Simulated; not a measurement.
# Pr2Pd6, r2SCAN +U: a self-consistent calculation at fixed positions

Program: an electronic-structure code (development build), plane waves with its own PAW datasets. The cell matches entry 1537925 of the Crystallography Open Database, at 1.014 times its volume per atom.

## Input

Lengths are in Å, energies in eV and positions fractional. Keys for the starting density, mixing and convergence are left out.

```yaml
crystal:
  lattice:
    - [4.15438179, 0.0, 4.15438179]
    - [0.0, 4.15438179, 0.0]
    - [4.15438179, 0.0, -4.15438179]
  atoms:
    - { symbol: Pr, position: [0.0, 0.0, 0.0], spin: 2.0 }
    - { symbol: Pr, position: [0.5, 0.0, 0.5], spin: 2.0 }
    - { symbol: Pd, position: [0.25, 0.5, 0.75], spin: 1.0 }
    - { symbol: Pd, position: [0.75, 0.5, 0.25], spin: 1.0 }
    - { symbol: Pd, position: [0.0, 0.0, 0.5], spin: 1.0 }
    - { symbol: Pd, position: [0.5, 0.0, 0.0], spin: 1.0 }
    - { symbol: Pd, position: [0.25, 0.5, 0.25], spin: 1.0 }
    - { symbol: Pd, position: [0.75, 0.5, 0.75], spin: 1.0 }
kpoints:
  mp_grid: { grid: [3, 4, 3], shift: [0.5, 0.5, 0.5] }
magnetization:
  spin_polarized: true
scf:
  occupations: { method: fermi_dirac }
hamiltonian:
  pseudopotentials: { kind: paw }
  xc: r2scan
  hubbard:
    projectors: all-electron-ortho-atomic
    sites: [{ species: Pr, l: f, u_eff: 5.64 }]
basis:
  ecutwfc: 500
```

## Result

- Free energy: -55817.2338 eV per cell, -6977.1542 eV per atom (its zero depends on the PAW datasets)
- Energy extrapolated to zero smearing: -55817.1752 eV per cell
- Valence electrons: 134
- k-points at the start of the run: 18 (the crystal's symmetry wasn't imposed)
- Spin: collinear
- Total spin moment of the cell: about 4.4 μB

Electrons near each atom are the smooth valence density's integral over a sphere (radii in Å: Pr 1.40, Pd 1.40). The spheres may overlap, only waves up to 11 Å⁻¹ are summed, and the values aren't ionic charges. The spin moments are the program's own, from other spheres that don't overlap.

| Atom | Electrons | Spin moment, μB |
|---|---|---|
| Pr 1 | 10.54 | 2.02 |
| Pr 2 | 10.54 | 2.02 |
| Pd 3 | 17.36 | 0.00 |
| Pd 4 | 17.36 | 0.00 |
| Pd 5 | 17.37 | 0.01 |
| Pd 6 | 17.37 | 0.01 |
| Pd 7 | 17.36 | 0.00 |
| Pd 8 | 17.36 | 0.00 |

Long-wave Fourier components of the smooth valence density, as its integral over the cell times exp(-iG·r), in electrons:

| h k l | d, Å | Re | Im |
|---|---|---|---|
| 0 1 0 | 4.154 | -12.5 | 0.00 |
| 1 0 1 | 4.154 | -12.5 | 0.00 |
| 1 0 -1 | 4.154 | -12.5 | 0.00 |
| 0 0 2 | 2.938 | -12.1 | 0.00 |
| 1 1 1 | 2.938 | -12.1 | 0.00 |
| 1 1 -1 | 2.938 | -12.2 | 0.00 |
| 1 -1 1 | 2.938 | -12.2 | 0.00 |
| 1 -1 -1 | 2.938 | -12.1 | 0.00 |
| 2 0 0 | 2.938 | -12.1 | 0.00 |
| 0 1 2 | 2.398 | 64.1 | 0.00 |
| 0 1 -2 | 2.398 | 64.1 | 0.00 |
| 2 1 0 | 2.398 | 64.1 | 0.00 |
| 2 -1 0 | 2.398 | 64.1 | 0.00 |
| 1 1 2 | 2.221 | 0.04 | 0.00 |

This state isn't known to be the ground state. An open f shell has many self-consistent states, and a run often ends in a higher one.
